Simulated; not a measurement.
# K3Ag2As2, a composed functional: a self-consistent calculation at fixed positions

Program: an electronic-structure code (development build), plane waves with its own PAW datasets. The cell is a crystal's, with a point defect. It was generated, and needn't be a real material.

## Input

Lengths are in Å, energies in eV and positions fractional. Keys for the starting density, mixing and convergence are left out.

```yaml
crystal:
  lattice:
    - [2.827475, 5.070546, -0.066872]
    - [-2.869028, 5.094537, 0.016344]
    - [-2.954046, 1.671513, 6.946388]
  atoms:
    - { symbol: K, position: [0.485321, 0.966874, 0.50134] }
    - { symbol: Ag, position: [0.475361, 0.533032, 0.982592] }
    - { symbol: Ag, position: [0.987592, 0.550436, 0.958346] }
    - { symbol: K, position: [0.02359, 0.837363, 0.271921] }
    - { symbol: K, position: [0.909989, 0.195477, 0.700038] }
    - { symbol: As, position: [0.74191, 0.505349, 0.26219] }
    - { symbol: As, position: [0.236917, 0.537809, 0.741707] }
kpoints:
  mp_grid: { grid: [4, 4, 3], shift: [0.0, 0.0, 0.5] }
magnetization:
  spin_polarized: false
scf:
  occupations: { method: gaussian, width: 0.1176 }
  lower_state_search: "off"
hamiltonian:
  pseudopotentials: { kind: paw }
  xc: { exchange: { rpbe: 0.33, b88: 0.67 }, correlation: pbesol }
basis:
  ecutwfc: 420
```

## Result

- Free energy: -29608.6774 eV per cell, -4229.8111 eV per atom (its zero depends on the PAW datasets)
- Energy extrapolated to zero smearing: -29608.6656 eV per cell
- Valence electrons: 95
- k-points at the start of the run: 26
- Spin: not polarised

Electrons near each atom are the smooth valence density's integral over a sphere (radii in Å: K 1.40, Ag 1.40, As 1.40). The spheres may overlap, only waves up to 11 Å⁻¹ are summed, and the values aren't ionic charges.

| Atom | Electrons |
|---|---|
| K 1 | 7.84 |
| Ag 2 | 18.26 |
| Ag 3 | 18.25 |
| K 4 | 7.88 |
| K 5 | 7.90 |
| As 6 | 14.01 |
| As 7 | 14.42 |

Long-wave Fourier components of the smooth valence density, as its integral over the cell times exp(-iG·r), in electrons:

| h k l | d, Å | Re | Im |
|---|---|---|---|
| 0 0 1 | 6.911 | 21.2 | 6.17 |
| 1 1 0 | 4.948 | 5.98 | 1.80 |
| 0 1 1 | 4.871 | -28.9 | 1.11 |
| 1 0 0 | 4.782 | 6.29 | 0.85 |
| 1 1 1 | 4.545 | -11.9 | 5.80 |
| 1 0 -1 | 4.520 | -16.9 | -4.66 |
| 0 1 0 | 4.458 | -42.5 | 12.2 |
| 1 1 -1 | 3.647 | 19.6 | 4.90 |
| 0 1 2 | 3.631 | -9.14 | -6.26 |
| 1 0 1 | 3.527 | 21.4 | 0.82 |
| 0 0 2 | 3.455 | -0.82 | 8.61 |
| 1 0 -2 | 3.227 | -14.8 | -5.61 |
| 1 1 2 | 3.197 | -13.5 | -5.91 |
| 0 1 -1 | 3.157 | -35.0 | 11.6 |

This state isn't known to be the ground state.
